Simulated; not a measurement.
# Li4Si2Ba2, PBE: a self-consistent calculation at fixed positions

Program: an electronic-structure code (development build), plane waves with its own PAW datasets. The cell is strained, with displaced atoms. It was generated, and needn't be a real material.

## Input

Lengths are in Å, energies in eV and positions fractional. Keys for the starting density, mixing and convergence are left out.

```yaml
crystal:
  lattice:
    - [4.608233, 0.010159, -0.008509]
    - [0.014467, 6.58848, 0.002875]
    - [-0.01122, 0.002662, 6.059819]
  atoms:
    - { symbol: Li, position: [0.014299, 0.267459, 0.605984] }
    - { symbol: Li, position: [0.023199, 0.751808, 0.588269] }
    - { symbol: Li, position: [0.537676, 0.250925, 0.420233] }
    - { symbol: Li, position: [0.508386, 0.771186, 0.417551] }
    - { symbol: Si, position: [0.001875, 0.497802, 0.29579] }
    - { symbol: Si, position: [0.520893, 0.008571, 0.698239] }
    - { symbol: Ba, position: [0.965633, 0.023575, 0.069052] }
    - { symbol: Ba, position: [0.498209, 0.481792, 0.908461] }
kpoints:
  mp_grid: { grid: [4, 3, 3], shift: [0.5, 0.0, 0.5] }
magnetization:
  spin_polarized: false
scf:
  occupations: { method: methfessel_paxton, width: 0.0882 }
  lower_state_search: "off"
hamiltonian:
  pseudopotentials: { kind: paw }
  xc: pbe
basis:
  ecutwfc: 420
```

## Result

- Free energy: -13990.6086 eV per cell, -1748.8261 eV per atom (its zero depends on the PAW datasets)
- Energy extrapolated to zero smearing: -13990.6091 eV per cell
- Valence electrons: 40
- k-points at the start of the run: 18
- Spin: not polarised

Electrons near each atom are the smooth valence density's integral over a sphere (radii in Å: Li 1.40, Si 1.40, Ba 1.40). The spheres may overlap, only waves up to 11 Å⁻¹ are summed, and the values aren't ionic charges.

| Atom | Electrons |
|---|---|
| Li 1 | 2.81 |
| Li 2 | 2.75 |
| Li 3 | 2.85 |
| Li 4 | 2.80 |
| Si 5 | 3.14 |
| Si 6 | 3.23 |
| Ba 7 | 7.41 |
| Ba 8 | 7.40 |

Long-wave Fourier components of the smooth valence density, as the integral over the cell of the density times exp(-iG·r), in electrons:

| h k l | d, Å | Re | Im |
|---|---|---|---|
| 0 1 0 | 6.588 | 0.05 | -2.25 |
| 0 0 1 | 6.060 | 2.23 | 1.30 |
| 1 0 0 | 4.608 | -0.10 | 1.65 |
| 0 1 1 | 4.462 | 0.52 | -2.47 |
| 0 1 -1 | 4.458 | -0.12 | -0.31 |
| 1 1 0 | 3.784 | 5.90 | 1.26 |
| 1 -1 0 | 3.768 | 4.57 | 1.47 |
| 1 0 -1 | 3.675 | -0.22 | 4.43 |
| 1 0 1 | 3.662 | 1.20 | -3.04 |
| 0 2 0 | 3.294 | 3.00 | 0.60 |
| 1 1 -1 | 3.213 | 7.72 | 0.10 |
| 1 1 1 | 3.206 | 7.09 | 0.79 |
| 1 -1 -1 | 3.205 | 7.43 | 0.28 |
| 1 -1 1 | 3.195 | 8.52 | 1.63 |

This state isn't known to be the ground state.
